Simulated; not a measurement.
# S4Mg4, a composed functional: a self-consistent calculation at fixed positions

Program: an electronic-structure code (development build), plane waves with its own PAW datasets. The cell is a slab in vacuum. It was generated, and needn't be a real material.

## Input

Lengths are in Å, energies in eV and positions fractional. Keys for the starting density, mixing and convergence are left out.

```yaml
crystal:
  lattice:
    - [3.698363, 0.0, 0.0]
    - [-1.796412, 3.199566, 0.0]
    - [0.0, 0.0, 27.32481526]
  atoms:
    - { symbol: S, position: [0.181687, 0.757087, 0.37367912] }
    - { symbol: S, position: [0.870616, 0.14117, 0.47507309] }
    - { symbol: S, position: [0.662433, 0.494421, 0.56829698] }
    - { symbol: S, position: [0.209005, 0.790313, 0.68892745] }
    - { symbol: Mg, position: [0.987468, 0.116131, 0.31107255] }
    - { symbol: Mg, position: [0.59162, 0.400017, 0.41564303] }
    - { symbol: Mg, position: [0.247911, 0.731009, 0.52915163] }
    - { symbol: Mg, position: [0.048621, 0.216257, 0.62791303] }
kpoints:
  mp_grid: { grid: [6, 6, 1], shift: [0.5, 0.5, 0.0] }
magnetization:
  spin_polarized: false
scf:
  occupations: { method: fermi_dirac, width: 0.071 }
  lower_state_search: "off"
hamiltonian:
  pseudopotentials: { kind: paw }
  xc: { exchange: r2scan, correlation: pbesol }
efield:
  axis: 3
  dipole_correction: true
basis:
  ecutwfc: 500
```

## Result

- Free energy: -11355.5595 eV per cell, -1419.4449 eV per atom (its zero depends on the PAW datasets)
- Energy extrapolated to zero smearing: -11355.5277 eV per cell
- Valence electrons: 64
- k-points at the start of the run: 18
- Spin: not polarised

Electrons near each atom are the smooth valence density's integral over a sphere (radii in Å: S 1.32, Mg 1.40). The spheres may overlap, only waves up to 11 Å⁻¹ are summed, and the values aren't ionic charges.

| Atom | Electrons |
|---|---|
| S 1 | 5.58 |
| S 2 | 5.55 |
| S 3 | 5.64 |
| S 4 | 5.07 |
| Mg 5 | 8.70 |
| Mg 6 | 9.27 |
| Mg 7 | 9.40 |
| Mg 8 | 8.89 |

Long-wave Fourier components of the smooth valence density, as its integral over the cell times exp(-iG·r), in electrons:

| h k l | d, Å | Re | Im |
|---|---|---|---|
| 0 0 1 | 27.325 | -46.6 | -2.42 |
| 0 0 2 | 13.662 | 11.6 | 1.23 |
| 0 0 3 | 9.108 | 10.1 | 2.27 |
| 0 0 4 | 6.831 | -8.11 | -3.71 |
| 0 0 5 | 5.465 | -2.19 | 1.59 |
| 0 0 6 | 4.554 | 3.86 | 0.36 |
| 0 0 7 | 3.904 | 2.25 | 2.87 |
| 0 0 8 | 3.416 | -4.57 | -11.1 |
| 1 0 0 | 3.225 | 10.7 | -5.75 |
| 1 0 1 | 3.203 | 1.20 | 3.68 |
| 1 0 -1 | 3.203 | -9.54 | 3.28 |
| 0 1 0 | 3.200 | -0.19 | -5.54 |
| 1 -1 0 | 3.179 | -0.22 | 2.97 |
| 0 1 1 | 3.178 | -0.17 | 0.47 |

This state isn't known to be the ground state.
